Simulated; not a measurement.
# K2As8O12Br2, a composed functional: a self-consistent calculation at fixed positions

Program: an electronic-structure code (development build), plane waves with its own PAW datasets. The cell is strained, with displaced atoms. It was generated, and needn't be a real material.

## Input

Lengths are in Å, energies in eV and positions fractional. Keys for the starting density, mixing and convergence are left out.

```yaml
crystal:
  lattice:
    - [7.802375, 4.525735, -0.099218]
    - [-2.610226, 4.542076, 0.031462]
    - [-0.111303, -0.002377, 8.954707]
  atoms:
    - { symbol: K, position: [0.008182, 0.995352, 0.497907] }
    - { symbol: K, position: [0.493575, 0.500506, 0.501072] }
    - { symbol: As, position: [0.177828, 0.498528, 0.218018] }
    - { symbol: As, position: [0.675763, 0.994371, 0.213916] }
    - { symbol: As, position: [0.338539, 0.011544, 0.200929] }
    - { symbol: As, position: [0.837688, 0.501678, 0.21321] }
    - { symbol: As, position: [0.165365, 0.516129, 0.795433] }
    - { symbol: As, position: [0.665816, 0.000705, 0.796397] }
    - { symbol: As, position: [0.333986, 0.012367, 0.782386] }
    - { symbol: As, position: [0.82962, 0.490522, 0.790791] }
    - { symbol: O, position: [0.244757, 0.743641, 0.31496] }
    - { symbol: O, position: [0.742911, 0.25589, 0.31409] }
    - { symbol: O, position: [0.250719, 0.255208, 0.31495] }
    - { symbol: O, position: [0.748421, 0.756373, 0.316523] }
    - { symbol: O, position: [0.996954, 0.493574, 0.313189] }
    - { symbol: O, position: [0.500995, 0.012733, 0.318664] }
    - { symbol: O, position: [0.994582, 0.509998, 0.688043] }
    - { symbol: O, position: [0.497218, 0.009076, 0.689232] }
    - { symbol: O, position: [0.242049, 0.253781, 0.684102] }
    - { symbol: O, position: [0.756657, 0.757368, 0.673581] }
    - { symbol: O, position: [0.250958, 0.75674, 0.676728] }
    - { symbol: O, position: [0.757005, 0.224162, 0.690186] }
    - { symbol: Br, position: [0.001683, 0.998243, 0.996618] }
    - { symbol: Br, position: [0.504996, 0.493165, 0.005551] }
kpoints:
  mp_grid: { grid: [2, 4, 2], shift: [0.5, 0.0, 0.5] }
magnetization:
  spin_polarized: false
scf:
  occupations: { method: gaussian, width: 0.0173 }
  lower_state_search: "off"
hamiltonian:
  pseudopotentials: { kind: paw }
  xc: { exchange: rpw86, correlation: pbe }
total_charge: 2
basis:
  ecutwfc: 420
```

## Result

- Free energy: -54742.9451 eV per cell, -2280.9560 eV per atom (its zero depends on the PAW datasets)
- Energy extrapolated to zero smearing: -54742.9428 eV per cell
- Valence electrons: 222
- k-points at the start of the run: 8
- Spin: not polarised

Electrons near each atom are the smooth valence density's integral over a sphere (radii in Å: K 1.40, As 1.40, O 0.95, Br 1.40). The spheres may overlap, only waves up to 11 Å⁻¹ are summed, and the values aren't ionic charges.

| Atom | Electrons |
|---|---|
| K 1 | 7.78 |
| K 2 | 7.78 |
| As 3 | 15.75 |
| As 4 | 15.46 |
| As 5 | 14.67 |
| As 6 | 15.33 |
| As 7 | 14.83 |
| As 8 | 15.09 |
| As 9 | 15.47 |
| As 10 | 15.01 |
| O 11 | 5.81 |
| O 12 | 5.80 |
| O 13 | 5.87 |
| O 14 | 5.86 |
| O 15 | 5.84 |
| O 16 | 5.74 |
| O 17 | 5.79 |
| O 18 | 5.85 |
| O 19 | 5.79 |
| O 20 | 5.67 |
| O 21 | 5.75 |
| O 22 | 5.82 |
| Br 23 | 5.87 |
| Br 24 | 5.87 |

Long-wave Fourier components of the smooth valence density, as its integral over the cell times exp(-iG·r), in electrons:

| h k l | d, Å | Re | Im |
|---|---|---|---|
| 1 0 0 | 9.018 | 0.09 | -0.19 |
| 0 0 1 | 8.953 | -4.10 | -0.44 |
| 1 0 -1 | 6.424 | -0.67 | 0.36 |
| 1 0 1 | 6.285 | -0.48 | 1.56 |
| 0 1 0 | 5.238 | 0.88 | -1.41 |
| 0 1 1 | 4.545 | -0.14 | 1.07 |
| 1 1 0 | 4.538 | -46.2 | 4.14 |
| 1 -1 0 | 4.521 | -45.2 | -0.69 |
| 2 0 0 | 4.509 | -48.0 | 1.64 |
| 0 1 -1 | 4.498 | 0.51 | -3.37 |
| 0 0 2 | 4.476 | -103 | 1.20 |
| 1 -1 -1 | 4.071 | -9.49 | 2.45 |
| 2 0 -1 | 4.063 | -7.50 | -1.38 |
| 1 1 -1 | 4.049 | -8.47 | -1.64 |

This state isn't known to be the ground state.
